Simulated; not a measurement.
# Cd4O3, r2SCAN: a self-consistent calculation at fixed positions

Program: an electronic-structure code (development build), plane waves with its own PAW datasets. The cell is a crystal's, with a point defect. It was generated, and needn't be a real material.

## Input

Lengths are in Å, energies in eV and positions fractional. Keys for the starting density, mixing and convergence are left out.

```yaml
crystal:
  lattice:
    - [-2.123879, 4.534085, 2.122092]
    - [2.269057, -2.381998, 4.619273]
    - [2.340391, 2.390905, -0.031214]
  atoms:
    - { symbol: Cd, position: [0.999413, 0.991516, 0.01471] }
    - { symbol: Cd, position: [0.98244, 0.485766, 0.487365] }
    - { symbol: Cd, position: [0.494178, 0.762481, 0.744144] }
    - { symbol: Cd, position: [0.511896, 0.254525, 0.240771] }
    - { symbol: O, position: [0.254712, 0.3779, 0.875047] }
    - { symbol: O, position: [0.267363, 0.884412, 0.359368] }
    - { symbol: O, position: [0.733192, 0.123226, 0.642264] }
kpoints:
  mp_grid: { grid: [4, 3, 6], shift: [0.5, 0.5, 0.0] }
magnetization:
  spin_polarized: false
scf:
  occupations: { method: fermi_dirac }
  lower_state_search: "off"
hamiltonian:
  pseudopotentials: { kind: paw }
  xc: r2scan
basis:
  ecutwfc: 500
```

## Result

- Free energy: -34776.6244 eV per cell, -4968.0892 eV per atom (its zero depends on the PAW datasets)
- Energy extrapolated to zero smearing: -34776.6075 eV per cell
- Valence electrons: 98
- k-points at the start of the run: 36
- Spin: not polarised

Electrons near each atom are the smooth valence density's integral over a sphere (radii in Å: Cd 1.40, O 0.95). The spheres may overlap, only waves up to 11 Å⁻¹ are summed, and the values aren't ionic charges.

| Atom | Electrons |
|---|---|
| Cd 1 | 18.72 |
| Cd 2 | 18.77 |
| Cd 3 | 18.86 |
| Cd 4 | 18.86 |
| O 5 | 5.66 |
| O 6 | 5.70 |
| O 7 | 5.72 |

Long-wave Fourier components of the smooth valence density, as its integral over the cell times exp(-iG·r), in electrons:

| h k l | d, Å | Re | Im |
|---|---|---|---|
| 0 1 0 | 5.566 | 4.99 | -4.68 |
| 1 0 0 | 5.060 | -1.39 | -2.78 |
| 1 -1 0 | 4.157 | -6.67 | 2.16 |
| 1 1 0 | 3.434 | 3.65 | 1.27 |
| 1 0 1 | 3.182 | -1.92 | -7.21 |
| 0 0 1 | 3.169 | -2.33 | 0.95 |
| 1 -1 1 | 2.869 | -0.31 | 1.76 |
| 0 1 1 | 2.796 | 0.32 | -2.55 |
| 0 2 0 | 2.783 | 0.64 | 10.6 |
| 0 1 -1 | 2.714 | 37.3 | -0.36 |
| 1 1 1 | 2.667 | 36.5 | 2.81 |
| 1 -2 0 | 2.661 | 36.6 | -0.36 |
| 2 0 0 | 2.530 | 35.2 | 2.06 |
| 2 -1 0 | 2.488 | 1.53 | -4.93 |

This state isn't known to be the ground state.
